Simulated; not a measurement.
# Cd8, PBE: a self-consistent calculation at fixed positions

Program: an electronic-structure code (development build), plane waves with its own PAW datasets. The cell is a known structure type with other elements put in, then strained and with its atoms displaced. It was generated, and needn't be a real material.

## Input

Lengths are in Å, energies in eV and positions fractional. Keys for the starting density, mixing and convergence are left out.

```yaml
crystal:
  lattice:
    - [6.301386, -0.017399, 0.12415]
    - [-3.165761, 5.635402, 0.037182]
    - [0.100477, 0.092758, 4.866839]
  atoms:
    - { symbol: Cd, position: [0.312322, 0.631273, 0.288597] }
    - { symbol: Cd, position: [0.712276, 0.308005, 0.694854] }
    - { symbol: Cd, position: [0.874434, 0.712863, 0.180307] }
    - { symbol: Cd, position: [0.172392, 0.82145, 0.687287] }
    - { symbol: Cd, position: [0.343681, 0.15534, 0.19872] }
    - { symbol: Cd, position: [0.188885, 0.343429, 0.72593] }
    - { symbol: Cd, position: [0.852562, 0.155536, 0.358419] }
    - { symbol: Cd, position: [0.715146, 0.831365, 0.657174] }
kpoints:
  mp_grid: { grid: [4, 3, 4], shift: [0.0, 0.0, 0.0] }
magnetization:
  spin_polarized: false
scf:
  occupations: { method: fermi_dirac, width: 0.0677 }
  lower_state_search: "off"
hamiltonian:
  pseudopotentials: { kind: paw }
  xc: pbe
basis:
  ecutwfc: 420
```

## Result

- Free energy: -66031.9230 eV per cell, -8253.9904 eV per atom (its zero depends on the PAW datasets)
- Energy extrapolated to zero smearing: -66031.9019 eV per cell
- Valence electrons: 160
- k-points at the start of the run: 26
- Spin: not polarised

Electrons near each atom are the smooth valence density's integral over a sphere (radii in Å: Cd 1.40). The spheres may overlap, only waves up to 11 Å⁻¹ are summed, and the values aren't ionic charges.

| Atom | Electrons |
|---|---|
| Cd 1 | 18.82 |
| Cd 2 | 18.93 |
| Cd 3 | 18.77 |
| Cd 4 | 18.81 |
| Cd 5 | 18.72 |
| Cd 6 | 18.83 |
| Cd 7 | 19.21 |
| Cd 8 | 18.99 |

Long-wave Fourier components of the smooth valence density, as its integral over the cell times exp(-iG·r), in electrons:

| h k l | d, Å | Re | Im |
|---|---|---|---|
| 0 1 0 | 5.624 | 3.92 | 0.99 |
| 1 -1 0 | 5.510 | 0.90 | 3.46 |
| 1 0 0 | 5.479 | 13.3 | -1.92 |
| 0 0 1 | 4.862 | -26.3 | 1.44 |
| 0 1 1 | 3.747 | -0.53 | -0.89 |
| 1 0 1 | 3.736 | -9.46 | -6.70 |
| 1 -1 1 | 3.677 | 8.05 | -26.9 |
| 1 -1 -1 | 3.615 | 11.9 | -17.1 |
| 0 1 -1 | 3.612 | -9.74 | 4.25 |
| 1 0 -1 | 3.544 | 3.25 | -12.3 |
| 1 -2 0 | 3.231 | -2.80 | -17.9 |
| 1 1 0 | 3.212 | 1.92 | 17.1 |
| 2 -1 0 | 3.149 | -0.56 | 2.35 |
| 0 2 0 | 2.812 | -51.2 | -0.98 |

This state isn't known to be the ground state.
